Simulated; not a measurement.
# TlZr2Sb3, a composed functional: a self-consistent calculation at fixed positions

Program: an electronic-structure code (development build), plane waves with its own PAW datasets. The cell is a known structure type with other elements put in, at an estimated volume. It was generated, and needn't be a real material.

## Input

Lengths are in Å, energies in eV and positions fractional. Keys for the starting density, mixing and convergence are left out.

```yaml
crystal:
  lattice:
    - [4.092762, 0.0, 0.0]
    - [0.0, 4.092762, 0.0]
    - [0.0, 0.0, 9.033387]
  atoms:
    - { symbol: Tl, position: [0.0, 0.0, 0.0] }
    - { symbol: Zr, position: [0.0, 0.5, 0.7365] }
    - { symbol: Zr, position: [0.5, 0.0, 0.2635] }
    - { symbol: Sb, position: [0.5, 0.5, 0.0] }
    - { symbol: Sb, position: [0.0, 0.5, 0.3835] }
    - { symbol: Sb, position: [0.5, 0.0, 0.6165] }
kpoints:
  mp_grid: { grid: [3, 3, 1], shift: [0, 0, 0] }
magnetization:
  spin_polarized: false
scf:
  occupations: { method: fermi_dirac }
hamiltonian:
  pseudopotentials: { kind: paw }
  xc:
    exchange: pbe
    correlation: pbe
    exx: { coeff: 0.111, omega: 0.302 }
basis:
  ecutwfc: 420
```

## Result

The hybrid ran on the mesh above. Its free energy and density were then corrected to a 5×5×2 mesh, by adding the change that a PBE run showed between the two meshes.

- Free energy: -39276.8684 eV per cell, -6546.1447 eV per atom (its zero depends on the PAW datasets)
- Valence electrons: 82
- k-points at the start of the run: 3
- Spin: not polarised

Electrons near each atom are the smooth valence density's integral over a sphere (radii in Å: Tl 1.40, Zr 1.40, Sb 1.40). The spheres may overlap, only waves up to 11 Å⁻¹ are summed, and the values aren't ionic charges.

| Atom | Electrons |
|---|---|
| Tl 1 | 11.51 |
| Zr 2 | 9.87 |
| Zr 3 | 9.87 |
| Sb 4 | 13.23 |
| Sb 5 | 13.10 |
| Sb 6 | 13.10 |

Long-wave Fourier components of the smooth valence density, as its integral over the cell times exp(-iG·r), in electrons:

| h k l | d, Å | Re | Im |
|---|---|---|---|
| 0 0 1 | 9.033 | 3.28 | 0.00 |
| 0 0 2 | 4.517 | 6.93 | 0.00 |
| 0 1 0 | 4.093 | -1.93 | 0.00 |
| 1 0 0 | 4.093 | -1.93 | 0.00 |
| 0 1 1 | 3.728 | -1.94 | -0.58 |
| 0 1 -1 | 3.728 | -1.94 | 0.58 |
| 1 0 1 | 3.728 | -1.94 | 0.58 |
| 1 0 -1 | 3.728 | -1.94 | -0.58 |
| 0 1 2 | 3.033 | -1.98 | -15.8 |
| 0 1 -2 | 3.033 | -1.98 | 15.8 |
| 1 0 2 | 3.033 | -1.98 | 15.8 |
| 1 0 -2 | 3.033 | -1.98 | -15.8 |
| 0 0 3 | 3.011 | 29.1 | 0.00 |
| 1 1 0 | 2.894 | -13.0 | 0.00 |

This state isn't known to be the ground state.
